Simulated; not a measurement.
# K2F6PtNa, r2SCAN: a self-consistent calculation at fixed positions

Program: an electronic-structure code (development build), plane waves with its own PAW datasets. The cell is a known structure type with other elements put in, then strained and with its atoms displaced. It was generated, and needn't be a real material.

## Input

Lengths are in Å, energies in eV and positions fractional. Keys for the starting density, mixing and convergence are left out.

```yaml
crystal:
  lattice:
    - [-0.104489, 4.025093, 4.114681]
    - [4.288742, -0.107543, 4.117734]
    - [4.141017, 3.880421, 0.040183]
  atoms:
    - { symbol: K, position: [0.241622, 0.267398, 0.253442] }
    - { symbol: K, position: [0.751948, 0.739718, 0.773716] }
    - { symbol: F, position: [0.774046, 0.214105, 0.230412] }
    - { symbol: F, position: [0.214375, 0.772733, 0.219659] }
    - { symbol: F, position: [0.214981, 0.786514, 0.777482] }
    - { symbol: F, position: [0.760705, 0.258317, 0.764496] }
    - { symbol: F, position: [0.241141, 0.234457, 0.756283] }
    - { symbol: F, position: [0.739235, 0.772428, 0.268374] }
    - { symbol: Pt, position: [0.999057, 0.006211, 0.013727] }
    - { symbol: Na, position: [0.502763, 0.502701, 0.507337] }
kpoints:
  mp_grid: { grid: [4, 4, 4], shift: [0.0, 0.5, 0.5] }
magnetization:
  spin_polarized: false
scf:
  occupations: { method: fermi_dirac, width: 0.0379 }
  lower_state_search: "off"
hamiltonian:
  pseudopotentials: { kind: paw }
  xc: r2scan
basis:
  ecutwfc: 500
```

## Result

- Free energy: -21972.3620 eV per cell, -2197.2362 eV per atom (its zero depends on the PAW datasets)
- Energy extrapolated to zero smearing: -21972.3479 eV per cell
- Valence electrons: 87
- k-points at the start of the run: 32
- Spin: not polarised

Electrons near each atom are the smooth valence density's integral over a sphere (radii in Å: K 1.40, F 0.96, Pt 1.40, Na 1.40). The spheres may overlap, only waves up to 11 Å⁻¹ are summed, and the values aren't ionic charges.

| Atom | Electrons |
|---|---|
| K 1 | 7.82 |
| K 2 | 7.82 |
| F 3 | 6.86 |
| F 4 | 6.98 |
| F 5 | 6.79 |
| F 6 | 6.79 |
| F 7 | 6.81 |
| F 8 | 6.78 |
| Pt 9 | 18.57 |
| Na 10 | 8.64 |

Long-wave Fourier components of the smooth valence density, as its integral over the cell times exp(-iG·r), in electrons:

| h k l | d, Å | Re | Im |
|---|---|---|---|
| 0 1 0 | 4.851 | 10.5 | -0.52 |
| 1 0 0 | 4.850 | 11.2 | 0.51 |
| 1 1 1 | 4.689 | 13.7 | -0.89 |
| 0 0 1 | 4.628 | 10.4 | -0.77 |
| 0 1 1 | 4.261 | 21.4 | -2.31 |
| 1 1 0 | 4.096 | 20.4 | -0.99 |
| 1 0 1 | 4.001 | 21.1 | -2.29 |
| 1 -1 0 | 3.010 | 17.7 | -0.43 |
| 1 2 1 | 2.969 | 17.0 | -3.56 |
| 1 0 -1 | 2.937 | 16.7 | 0.38 |
| 2 1 1 | 2.876 | 16.6 | -3.34 |
| 0 1 -1 | 2.848 | 15.8 | 2.47 |
| 1 1 2 | 2.832 | 16.3 | -6.37 |
| 0 2 1 | 2.595 | 0.43 | -1.24 |

This state isn't known to be the ground state.
